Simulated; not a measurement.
# Mn2F4Ni2Si6Y2, a composed functional: a self-consistent calculation at fixed positions

Program: an electronic-structure code (development build), plane waves with its own PAW datasets. The cell is a stack of two films. It was generated, and needn't be a real material.

## Input

Lengths are in Å, energies in eV and positions fractional. Keys for the starting density, mixing and convergence are left out.

```yaml
crystal:
  lattice:
    - [4.531671, -0.044366, 0.075623]
    - [0.036818, -3.705388, -0.003074]
    - [0.269002, 0.013174, 16.225893]
  atoms:
    - { symbol: Mn, position: [0.707472, 0.42219, 0.183141] }
    - { symbol: Mn, position: [0.227125, 0.958561, 0.033489] }
    - { symbol: F, position: [0.039945, 0.317884, 0.268952] }
    - { symbol: F, position: [0.956138, 0.894745, 0.104432] }
    - { symbol: F, position: [0.457815, 0.401046, 0.087254] }
    - { symbol: F, position: [0.505372, 0.857282, 0.242413] }
    - { symbol: Ni, position: [0.036574, 0.490012, 0.486879] }
    - { symbol: Si, position: [0.985489, 0.070628, 0.415298] }
    - { symbol: "Y", position: [0.482212, 0.012695, 0.546828] }
    - { symbol: Si, position: [0.53463, 0.558131, 0.410476] }
    - { symbol: Si, position: [0.506162, 0.519078, 0.695225] }
    - { symbol: Ni, position: [0.521482, 0.485428, 0.833486] }
    - { symbol: Si, position: [0.991309, 0.522581, 0.624093] }
    - { symbol: "Y", position: [0.982881, 0.067384, 0.778252] }
    - { symbol: Si, position: [0.486761, 0.979476, 0.896265] }
    - { symbol: Si, position: [0.09089, 0.51488, 0.905661] }
kpoints:
  mp_grid: { grid: [4, 5, 2], shift: [0.0, 0.5, 0.0] }
magnetization:
  spin_polarized: false
scf:
  occupations: { method: fermi_dirac }
  lower_state_search: "off"
hamiltonian:
  pseudopotentials: { kind: paw }
  xc:
    exchange: { pbe: { weight: 1.0, kappa: 1.196, mu: 0.1994 } }
    correlation: { pbe: { weight: 1.0, beta: 0.0491 } }
basis:
  ecutwfc: 420
```

## Result

- Free energy: -34214.0910 eV per cell, -2138.3807 eV per atom (its zero depends on the PAW datasets)
- Energy extrapolated to zero smearing: -34213.7231 eV per cell
- Valence electrons: 140
- k-points at the start of the run: 22
- Spin: not polarised

Electrons near each atom are the smooth valence density's integral over a sphere (radii in Å: Mn 1.40, F 0.96, Ni 1.38, Si 1.40, Y 1.40). The spheres may overlap, only waves up to 11 Å⁻¹ are summed, and the values aren't ionic charges.

| Atom | Electrons |
|---|---|
| Mn 1 | 14.01 |
| Mn 2 | 14.94 |
| F 3 | 6.59 |
| F 4 | 6.77 |
| F 5 | 6.67 |
| F 6 | 6.60 |
| Ni 7 | 18.24 |
| Si 8 | 3.52 |
| Y 9 | 8.96 |
| Si 10 | 3.07 |
| Si 11 | 3.40 |
| Ni 12 | 18.41 |
| Si 13 | 3.40 |
| Y 14 | 9.02 |
| Si 15 | 3.86 |
| Si 16 | 3.38 |

Long-wave Fourier components of the smooth valence density, as its integral over the cell times exp(-iG·r), in electrons:

| h k l | d, Å | Re | Im |
|---|---|---|---|
| 0 0 1 | 16.219 | 9.93 | -3.98 |
| 0 0 2 | 8.110 | 4.91 | -5.21 |
| 0 0 3 | 5.406 | -42.2 | -7.67 |
| 1 0 0 | 4.529 | -2.37 | -3.79 |
| 1 0 1 | 4.400 | -11.4 | -11.4 |
| 1 0 -1 | 4.325 | -21.9 | 4.84 |
| 0 0 4 | 4.055 | 17.6 | -18.5 |
| 1 0 2 | 4.011 | 17.6 | -25.8 |
| 1 0 -2 | 3.899 | 11.4 | -20.7 |
| 0 1 0 | 3.705 | -18.7 | -7.79 |
| 0 1 -1 | 3.614 | 12.0 | 3.19 |
| 0 1 1 | 3.610 | 9.48 | 0.78 |
| 1 0 3 | 3.530 | -0.27 | -32.2 |
| 1 0 -3 | 3.416 | 13.3 | -4.87 |

This state isn't known to be the ground state.
